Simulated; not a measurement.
# Mn3ZnN, PBE: a self-consistent calculation at fixed positions

Program: an electronic-structure code (development build), plane waves with its own PAW datasets. The cell is a slab in vacuum. It was generated, and needn't be a real material.

## Input

Lengths are in Å, energies in eV and positions fractional. Keys for the starting density, mixing and convergence are left out.

```yaml
crystal:
  lattice:
    - [3.965708, 0.0, 0.0]
    - [-0.168147, -3.985597, 0.0]
    - [0.0, 0.0, 12.092649]
  atoms:
    - { symbol: Mn, position: [0.988702, 0.528518, 0.241043] }
    - { symbol: Mn, position: [0.519815, 0.493544, 0.087568] }
    - { symbol: Mn, position: [0.431875, 0.999435, 0.233251] }
    - { symbol: Zn, position: [0.970656, 0.017416, 0.078955] }
    - { symbol: "N", position: [0.480529, 0.521017, 0.242507] }
kpoints:
  mp_grid: { grid: [5, 5, 1], shift: [0.5, 0.5, 0.0] }
magnetization:
  spin_polarized: false
scf:
  occupations: { method: fermi_dirac }
  lower_state_search: "off"
hamiltonian:
  pseudopotentials: { kind: paw }
  xc: pbe
basis:
  ecutwfc: 420
```

## Result

- Free energy: -15395.2965 eV per cell, -3079.0593 eV per atom (its zero depends on the PAW datasets)
- Energy extrapolated to zero smearing: -15395.1135 eV per cell
- Valence electrons: 62
- k-points at the start of the run: 13
- Spin: not polarised

Electrons near each atom are the smooth valence density's integral over a sphere (radii in Å: Mn 1.40, Zn 1.40, N 1.02). The spheres may overlap, only waves up to 11 Å⁻¹ are summed, and the values aren't ionic charges.

| Atom | Electrons |
|---|---|
| Mn 1 | 14.64 |
| Mn 2 | 14.53 |
| Mn 3 | 14.66 |
| Zn 4 | 11.17 |
| N 5 | 4.99 |

Long-wave Fourier components of the smooth valence density, as its integral over the cell times exp(-iG·r), in electrons:

| h k l | d, Å | Re | Im |
|---|---|---|---|
| 0 0 1 | 12.093 | 25.3 | -47.2 |
| 0 0 2 | 6.046 | -19.2 | -26.0 |
| 0 0 3 | 4.031 | -6.77 | 5.55 |
| 0 1 0 | 3.986 | -6.02 | 1.17 |
| 1 0 0 | 3.962 | -5.20 | -1.35 |
| 0 1 1 | 3.785 | 0.65 | 4.16 |
| 0 1 -1 | 3.785 | -3.18 | -6.50 |
| 1 0 1 | 3.765 | -5.22 | 6.70 |
| 1 0 -1 | 3.765 | 0.59 | -2.14 |
| 0 1 2 | 3.328 | 2.52 | -1.54 |
| 0 1 -2 | 3.328 | 4.40 | -4.92 |
| 1 0 2 | 3.314 | 3.96 | 9.30 |
| 1 0 -2 | 3.314 | 0.63 | 2.06 |
| 0 0 4 | 3.023 | 13.2 | -8.85 |

This state isn't known to be the ground state.
